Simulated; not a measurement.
# H4F6Zr2, a composed functional: a self-consistent calculation at fixed positions

Program: an electronic-structure code (development build), plane waves with its own PAW datasets. The cell is a known structure type with other elements put in, at an estimated volume, with no exact symmetry. It was generated, and needn't be a real material.

## Input

Lengths are in Å, energies in eV and positions fractional. Keys for the starting density, mixing and convergence are left out.

```yaml
crystal:
  lattice:
    - [2.58166035, 4.39469185, 0.00414818]
    - [2.70208627, -4.46681858, -0.00649189]
    - [2.02605841, -0.03352194, -4.8848976]
  atoms:
    - { symbol: H, position: [0.735676, 0.256818, 0.753336] }
    - { symbol: H, position: [0.267694, 0.73048, 0.256622] }
    - { symbol: F, position: [0.513904, 0.00067, 0.504465] }
    - { symbol: F, position: [0.9866, 0.498798, 0.002853] }
    - { symbol: Zr, position: [0.056073, 0.882968, 0.7651] }
    - { symbol: Zr, position: [0.909573, 0.060242, 0.261375] }
    - { symbol: F, position: [0.867817, 0.700031, 0.525619] }
    - { symbol: F, position: [0.34764, 0.123207, 0.962626] }
    - { symbol: F, position: [0.157985, 0.307683, 0.494336] }
    - { symbol: F, position: [0.675503, 0.838434, 0.025278] }
    - { symbol: H, position: [0.440666, 0.567894, 0.749481] }
    - { symbol: H, position: [0.570238, 0.419429, 0.274534] }
kpoints:
  mp_grid: { grid: [4, 4, 4], shift: [0.0, 0.0, 0.0] }
magnetization:
  spin_polarized: false
scf:
  occupations: { method: fermi_dirac, width: 0.0231 }
  lower_state_search: "off"
hamiltonian:
  pseudopotentials: { kind: paw }
  xc:
    exchange: { pbe: { weight: 1.0, kappa: 1.285, mu: 0.2236 } }
    correlation: { pbe: { weight: 1.0, beta: 0.0852 } }
basis:
  ecutwfc: 420
```

## Result

- Free energy: -13286.8067 eV per cell, -1107.2339 eV per atom (its zero depends on the PAW datasets)
- Energy extrapolated to zero smearing: -13286.7986 eV per cell
- Valence electrons: 70
- k-points at the start of the run: 36
- Spin: not polarised

Electrons near each atom are the smooth valence density's integral over a sphere (radii in Å: H 0.66, F 0.96, Zr 1.40). The spheres may overlap, only waves up to 11 Å⁻¹ are summed, and the values aren't ionic charges.

| Atom | Electrons |
|---|---|
| H 1 | 0.51 |
| H 2 | 0.53 |
| F 3 | 6.74 |
| F 4 | 6.76 |
| Zr 5 | 10.67 |
| Zr 6 | 10.31 |
| F 7 | 6.85 |
| F 8 | 6.71 |
| F 9 | 6.73 |
| F 10 | 6.78 |
| H 11 | 0.56 |
| H 12 | 0.54 |

Long-wave Fourier components of the smooth valence density, as its integral over the cell times exp(-iG·r), in electrons:

| h k l | d, Å | Re | Im |
|---|---|---|---|
| 0 0 1 | 4.884 | -0.08 | 1.34 |
| 1 -1 0 | 4.429 | 6.59 | -1.73 |
| 0 1 0 | 4.318 | 15.3 | 3.30 |
| 1 0 0 | 4.230 | 13.5 | 2.40 |
| 0 1 1 | 3.976 | -6.84 | 0.81 |
| 1 0 1 | 3.901 | 5.66 | 1.17 |
| 1 -1 -1 | 3.285 | -15.1 | -1.55 |
| 1 -1 1 | 3.277 | 10.5 | -2.80 |
| 0 1 -1 | 2.797 | 3.79 | 1.87 |
| 1 0 -1 | 2.775 | -5.86 | 0.17 |
| 1 1 1 | 2.620 | -1.29 | -3.46 |
| 1 -2 0 | 2.554 | -0.60 | -1.82 |
| 0 1 2 | 2.526 | 0.21 | 1.48 |
| 1 0 2 | 2.505 | -1.19 | -0.26 |

This state isn't known to be the ground state.
